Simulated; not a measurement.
# K6Au6S6O8Mg2Na4Si2, a composed functional: a self-consistent calculation at fixed positions

Program: an electronic-structure code (development build), plane waves with its own PAW datasets. The cell is a stack of two films. It was generated, and needn't be a real material.

## Input

Lengths are in Å, energies in eV and positions fractional. Keys for the starting density, mixing and convergence are left out.

```yaml
crystal:
  lattice:
    - [5.244322, -0.057609, -0.02065]
    - [-0.064521, 5.933666, 0.089968]
    - [-0.09104, 0.354156, 22.469219]
  atoms:
    - { symbol: K, position: [0.714585, 0.851107, 0.063769] }
    - { symbol: K, position: [0.466358, 0.875105, 0.285185] }
    - { symbol: K, position: [0.2404, 0.863238, 0.51206] }
    - { symbol: K, position: [0.395913, 0.349664, 0.121704] }
    - { symbol: K, position: [0.160713, 0.360486, 0.342977] }
    - { symbol: K, position: [0.946195, 0.341522, 0.573726] }
    - { symbol: Au, position: [0.936624, 0.099584, 0.210752] }
    - { symbol: Au, position: [0.712548, 0.110416, 0.424338] }
    - { symbol: Au, position: [0.510817, 0.109207, 0.646513] }
    - { symbol: Au, position: [0.949758, 0.616014, 0.19775] }
    - { symbol: Au, position: [0.704427, 0.603438, 0.432815] }
    - { symbol: Au, position: [0.52247, 0.602174, 0.644612] }
    - { symbol: S, position: [0.203176, 0.842148, 0.148509] }
    - { symbol: S, position: [0.937739, 0.855638, 0.385665] }
    - { symbol: S, position: [0.765359, 0.852433, 0.604383] }
    - { symbol: S, position: [0.929799, 0.365458, 0.021575] }
    - { symbol: S, position: [0.671387, 0.356226, 0.253075] }
    - { symbol: S, position: [0.446135, 0.350242, 0.469223] }
    - { symbol: O, position: [0.935246, 0.980766, 0.710533] }
    - { symbol: O, position: [0.757451, 0.476049, 0.856701] }
    - { symbol: O, position: [0.068247, 0.850134, 0.872458] }
    - { symbol: O, position: [0.609665, 0.343435, 0.73196] }
    - { symbol: Mg, position: [0.507958, 0.520856, 0.796341] }
    - { symbol: Mg, position: [0.139232, 0.054972, 0.934049] }
    - { symbol: O, position: [0.529432, 0.87951, 0.773196] }
    - { symbol: O, position: [0.131148, 0.387817, 0.913785] }
    - { symbol: O, position: [0.488028, 0.944741, 0.952032] }
    - { symbol: O, position: [0.191894, 0.483745, 0.812293] }
    - { symbol: Na, position: [0.536877, 0.501552, 0.930762] }
    - { symbol: Na, position: [0.15988, 0.01836, 0.789807] }
    - { symbol: Na, position: [0.970186, 0.499605, 0.726333] }
    - { symbol: Na, position: [0.64052, 0.996446, 0.861695] }
    - { symbol: Si, position: [0.019103, 0.520941, 0.863683] }
    - { symbol: Si, position: [0.662379, 0.007589, 0.717634] }
kpoints:
  mp_grid: { grid: [4, 3, 1], shift: [0.0, 0.5, 0.5] }
magnetization:
  spin_polarized: false
scf:
  occupations: { method: gaussian, width: 0.082 }
  lower_state_search: "off"
hamiltonian:
  pseudopotentials: { kind: paw }
  xc:
    exchange: { pbe: { weight: 1.0, kappa: 0.756, mu: 0.2314 } }
    correlation: pbe
basis:
  ecutwfc: 420
```

## Result

- Free energy: -109293.5098 eV per cell, -3214.5150 eV per atom (its zero depends on the PAW datasets)
- Energy extrapolated to zero smearing: -109293.4643 eV per cell
- Valence electrons: 316
- k-points at the start of the run: 7
- Spin: not polarised

Electrons near each atom are the smooth valence density's integral over a sphere (radii in Å: K 1.40, Au 1.40, S 1.32, O 0.95, Mg 1.40, Na 1.40, Si 1.40). The spheres may overlap, only waves up to 11 Å⁻¹ are summed, and the values aren't ionic charges.

| Atom | Electrons |
|---|---|
| K 1 | 7.84 |
| K 2 | 7.84 |
| K 3 | 7.84 |
| K 4 | 7.84 |
| K 5 | 7.84 |
| K 6 | 7.86 |
| Au 7 | 17.87 |
| Au 8 | 18.16 |
| Au 9 | 18.33 |
| Au 10 | 18.05 |
| Au 11 | 18.26 |
| Au 12 | 18.02 |
| S 13 | 5.53 |
| S 14 | 5.81 |
| S 15 | 5.72 |
| S 16 | 5.06 |
| S 17 | 5.42 |
| S 18 | 5.70 |
| O 19 | 5.92 |
| O 20 | 6.09 |
| O 21 | 5.68 |
| O 22 | 5.66 |
| Mg 23 | 10.51 |
| Mg 24 | 9.52 |
| O 25 | 5.84 |
| O 26 | 5.94 |
| O 27 | 5.50 |
| O 28 | 6.04 |
| Na 29 | 8.49 |
| Na 30 | 8.63 |
| Na 31 | 8.47 |
| Na 32 | 8.47 |
| Si 33 | 9.11 |
| Si 34 | 7.97 |

Long-wave Fourier components of the smooth valence density, as its integral over the cell times exp(-iG·r), in electrons:

| h k l | d, Å | Re | Im |
|---|---|---|---|
| 0 0 1 | 22.461 | -12.7 | 28.8 |
| 0 0 2 | 11.230 | -34.5 | 11.2 |
| 0 0 3 | 7.487 | -20.2 | 2.23 |
| 0 1 0 | 5.931 | 0.34 | -1.47 |
| 0 1 1 | 5.778 | -0.20 | -3.33 |
| 0 1 -1 | 5.691 | -0.23 | 6.34 |
| 0 0 4 | 5.615 | -20.6 | 62.1 |
| 0 1 2 | 5.312 | 5.55 | -1.37 |
| 1 0 0 | 5.243 | -11.3 | 41.1 |
| 0 1 -2 | 5.179 | 0.48 | 0.20 |
| 1 0 -1 | 5.114 | 12.6 | 12.9 |
| 1 0 1 | 5.098 | 34.2 | -66.2 |
| 1 0 -2 | 4.765 | -14.7 | -1.62 |
| 1 0 2 | 4.737 | -14.7 | 6.82 |

This state isn't known to be the ground state.
